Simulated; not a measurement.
# Br6Nd2, r2SCAN: a self-consistent calculation at fixed positions

Program: an electronic-structure code (development build), plane waves with its own PAW datasets. The cell is a known structure type with other elements put in, then strained and with its atoms displaced. It was generated, and needn't be a real material.

## Input

Lengths are in Å, energies in eV and positions fractional. Keys for the starting density, mixing and convergence are left out.

```yaml
crystal:
  lattice:
    - [3.843824, 6.731273, -0.047564]
    - [-3.95332, 6.79449, 0.028647]
    - [-0.042472, -0.006087, 4.340253]
  atoms:
    - { symbol: Br, position: [0.305564, 0.056676, 0.220833] }
    - { symbol: Br, position: [0.960661, 0.340561, 0.792593] }
    - { symbol: Br, position: [0.590629, 0.320835, 0.206197] }
    - { symbol: Br, position: [0.705199, 0.919855, 0.894944] }
    - { symbol: Br, position: [0.062859, 0.61708, 0.227662] }
    - { symbol: Br, position: [0.340401, 0.755321, 0.801453] }
    - { symbol: Nd, position: [0.730151, 0.621314, 0.223418] }
    - { symbol: Nd, position: [0.302528, 0.348332, 0.693702] }
kpoints:
  mp_grid: { grid: [3, 3, 4], shift: [0.5, 0.5, 0.5] }
magnetization:
  spin_polarized: false
scf:
  occupations: { method: fermi_dirac }
  lower_state_search: standard
hamiltonian:
  pseudopotentials: { kind: paw }
  xc: r2scan
basis:
  ecutwfc: 500
```

## Result

- Free energy: -31455.5629 eV per cell, -3931.9454 eV per atom (its zero depends on the PAW datasets)
- Energy extrapolated to zero smearing: -31455.1642 eV per cell
- Valence electrons: 70
- k-points at the start of the run: 18
- Spin: not polarised

Electrons near each atom are the smooth valence density's integral over a sphere (radii in Å: Br 1.40, Nd 1.40). The spheres may overlap, only waves up to 11 Å⁻¹ are summed, and the values aren't ionic charges.

| Atom | Electrons |
|---|---|
| Br 1 | 6.14 |
| Br 2 | 6.24 |
| Br 3 | 6.16 |
| Br 4 | 6.20 |
| Br 5 | 6.31 |
| Br 6 | 6.09 |
| Nd 7 | 11.53 |
| Nd 8 | 11.42 |

Long-wave Fourier components of the smooth valence density, as its integral over the cell times exp(-iG·r), in electrons:

| h k l | d, Å | Re | Im |
|---|---|---|---|
| 0 1 0 | 6.802 | -14.1 | -1.02 |
| 1 1 0 | 6.762 | -16.0 | -0.74 |
| 1 0 0 | 6.707 | -5.85 | -2.03 |
| 0 0 1 | 4.340 | 7.44 | -2.38 |
| 1 2 0 | 3.930 | 8.38 | -0.86 |
| 1 -1 0 | 3.898 | 4.65 | -3.53 |
| 2 1 0 | 3.875 | 2.78 | -3.32 |
| 0 1 1 | 3.684 | 10.3 | 6.77 |
| 1 0 -1 | 3.674 | -12.3 | 5.50 |
| 1 1 -1 | 3.657 | 5.42 | -3.83 |
| 1 1 1 | 3.647 | -6.43 | -0.86 |
| 0 1 -1 | 3.633 | -5.05 | 1.84 |
| 1 0 1 | 3.613 | 11.2 | 6.28 |
| 0 2 0 | 3.401 | -4.27 | 2.96 |

This state isn't known to be the ground state.
